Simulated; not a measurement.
# Pb2I2F2, a composed functional: a self-consistent calculation at fixed positions

Program: an electronic-structure code (development build), plane waves with its own PAW datasets. The cell matches entry 2200401 of the Crystallography Open Database, at 1.033 times its volume per atom.

## Input

Lengths are in Å, energies in eV and positions fractional. Keys for the starting density, mixing and convergence are left out.

```yaml
crystal:
  lattice:
    - [4.283706, 0.0, 0.0]
    - [0.0, 4.283706, 0.0]
    - [0.0, 0.0, 8.896167]
  atoms:
    - { symbol: Pb, position: [0.25, 0.25, 0.16392] }
    - { symbol: Pb, position: [0.75, 0.75, 0.83608] }
    - { symbol: I, position: [0.25, 0.25, 0.66297] }
    - { symbol: I, position: [0.75, 0.75, 0.33703] }
    - { symbol: F, position: [0.75, 0.25, 0.0] }
    - { symbol: F, position: [0.25, 0.75, 0.0] }
kpoints:
  mp_grid: { grid: [3, 3, 1], shift: [0, 0, 0] }
magnetization:
  spin_polarized: false
scf:
  occupations: { method: fermi_dirac }
hamiltonian:
  pseudopotentials: { kind: paw }
  xc:
    exchange: pbe
    correlation: pbe
    exx: { coeff: 0.491, omega: 0.185 }
basis:
  ecutwfc: 420
```

## Result

The hybrid ran on the mesh above. Its free energy and density were then corrected to a 4×4×2 mesh, by adding the change that a PBE run showed between the two meshes.

- Free energy: -40490.8500 eV per cell, -6748.4750 eV per atom (its zero depends on the PAW datasets)
- Valence electrons: 76
- k-points at the start of the run: 3
- Spin: not polarised

Electrons near each atom are the smooth valence density's integral over a sphere (radii in Å: Pb 1.40, I 1.40, F 0.96). The spheres may overlap, only waves up to 11 Å⁻¹ are summed, and the values aren't ionic charges.

| Atom | Electrons |
|---|---|
| Pb 1 | 11.67 |
| Pb 2 | 11.67 |
| I 3 | 15.12 |
| I 4 | 15.12 |
| F 5 | 6.75 |
| F 6 | 6.75 |

Long-wave Fourier components of the smooth valence density, as its integral over the cell times exp(-iG·r), in electrons:

| h k l | d, Å | Re | Im |
|---|---|---|---|
| 0 0 1 | 8.896 | 10.2 | 0.00 |
| 0 0 2 | 4.448 | -8.82 | 0.00 |
| 0 1 1 | 3.860 | 5.23 | 0.00 |
| 0 1 -1 | 3.860 | -5.23 | 0.00 |
| 1 0 1 | 3.860 | 5.23 | 0.00 |
| 1 0 -1 | 3.860 | -5.23 | 0.00 |
| 0 1 2 | 3.086 | -31.9 | 0.00 |
| 0 1 -2 | 3.086 | 31.9 | 0.00 |
| 1 0 2 | 3.086 | -31.9 | 0.00 |
| 1 0 -2 | 3.086 | 31.9 | 0.00 |
| 1 1 0 | 3.029 | -24.2 | 0.00 |
| 1 -1 0 | 3.029 | 24.2 | 0.00 |
| 0 0 3 | 2.965 | 16.2 | 0.00 |
| 1 1 1 | 2.867 | 13.6 | 0.00 |

This state isn't known to be the ground state.
